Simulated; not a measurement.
# Rh4Sb4, PBE with spin-orbit coupling: a self-consistent calculation at fixed positions

Program: an electronic-structure code (development build), plane waves with its own PAW datasets. The cell is a crystal's, with a point defect. It was generated, and needn't be a real material.

## Input

Lengths are in Å, energies in eV and positions fractional. Keys for the starting density, mixing and convergence are left out.

```yaml
crystal:
  lattice:
    - [5.995394, 0.051111, -0.100485]
    - [0.033055, 3.730636, -0.00096]
    - [-0.106415, -0.001571, 6.131095]
  atoms:
    - { symbol: Rh, position: [0.00879, 0.26762, 0.190922], spin: 1, spin_axis: [-0.01735, -0.00026, 0.99985] }
    - { symbol: Sb, position: [0.467689, 0.734956, 0.687688] }
    - { symbol: Rh, position: [0.508908, 0.165447, 0.28792], spin: 1, spin_axis: [-0.01735, -0.00026, 0.99985] }
    - { symbol: Rh, position: [0.015221, 0.745285, 0.809252], spin: 1, spin_axis: [-0.01735, -0.00026, 0.99985] }
    - { symbol: Rh, position: [0.192269, 0.274322, 0.586017], spin: 1, spin_axis: [-0.01735, -0.00026, 0.99985] }
    - { symbol: Sb, position: [0.342272, 0.779096, 0.085843] }
    - { symbol: Sb, position: [0.700313, 0.255362, 0.940424] }
    - { symbol: Sb, position: [0.85452, 0.786135, 0.425267] }
kpoints:
  mp_grid: { grid: [3, 5, 3], shift: [0.0, 0.5, 0.5] }
magnetization:
  noncollinear: true
  spin_orbit: true
scf:
  occupations: { method: fermi_dirac, width: 0.0484 }
hamiltonian:
  pseudopotentials: { kind: paw_fr }
  xc: pbe
basis:
  ecutwfc: 420
```

## Result

- Free energy: -51562.6720 eV per cell, -6445.3340 eV per atom (its zero depends on the PAW datasets)
- Energy extrapolated to zero smearing: -51562.6502 eV per cell
- Valence electrons: 128
- k-points at the start of the run: 45
- Spin: spinor wavefunctions, with every site's spin moment under 0.01 μB

Electrons near each atom are the smooth valence density's integral over a sphere (radii in Å: Rh 1.40, Sb 1.40). The spheres may overlap, only waves up to 11 Å⁻¹ are summed, and the values aren't ionic charges.

| Atom | Electrons |
|---|---|
| Rh 1 | 16.64 |
| Sb 2 | 13.54 |
| Rh 3 | 16.91 |
| Rh 4 | 16.57 |
| Rh 5 | 16.58 |
| Sb 6 | 13.83 |
| Sb 7 | 13.58 |
| Sb 8 | 13.42 |

Long-wave Fourier components of the smooth valence density, as its integral over the cell times exp(-iG·r), in electrons:

| h k l | d, Å | Re | Im |
|---|---|---|---|
| 0 0 1 | 6.128 | 1.11 | -2.73 |
| 1 0 0 | 5.992 | 4.65 | -6.47 |
| 1 0 -1 | 4.359 | -6.74 | 0.64 |
| 1 0 1 | 4.213 | 3.51 | 8.78 |
| 0 1 0 | 3.730 | 5.62 | -2.88 |
| 1 1 0 | 3.192 | -4.88 | 2.26 |
| 0 1 -1 | 3.187 | 20.2 | 7.84 |
| 0 1 1 | 3.186 | -21.8 | -8.95 |
| 1 -1 0 | 3.142 | -8.32 | 2.06 |
| 0 0 2 | 3.064 | -11.0 | -5.56 |
| 2 0 0 | 2.996 | 19.1 | 3.59 |
| 1 1 -1 | 2.852 | 28.5 | -12.1 |
| 1 -1 -1 | 2.817 | -28.9 | -8.52 |
| 1 1 1 | 2.810 | 23.4 | 0.36 |

This state isn't known to be the ground state.
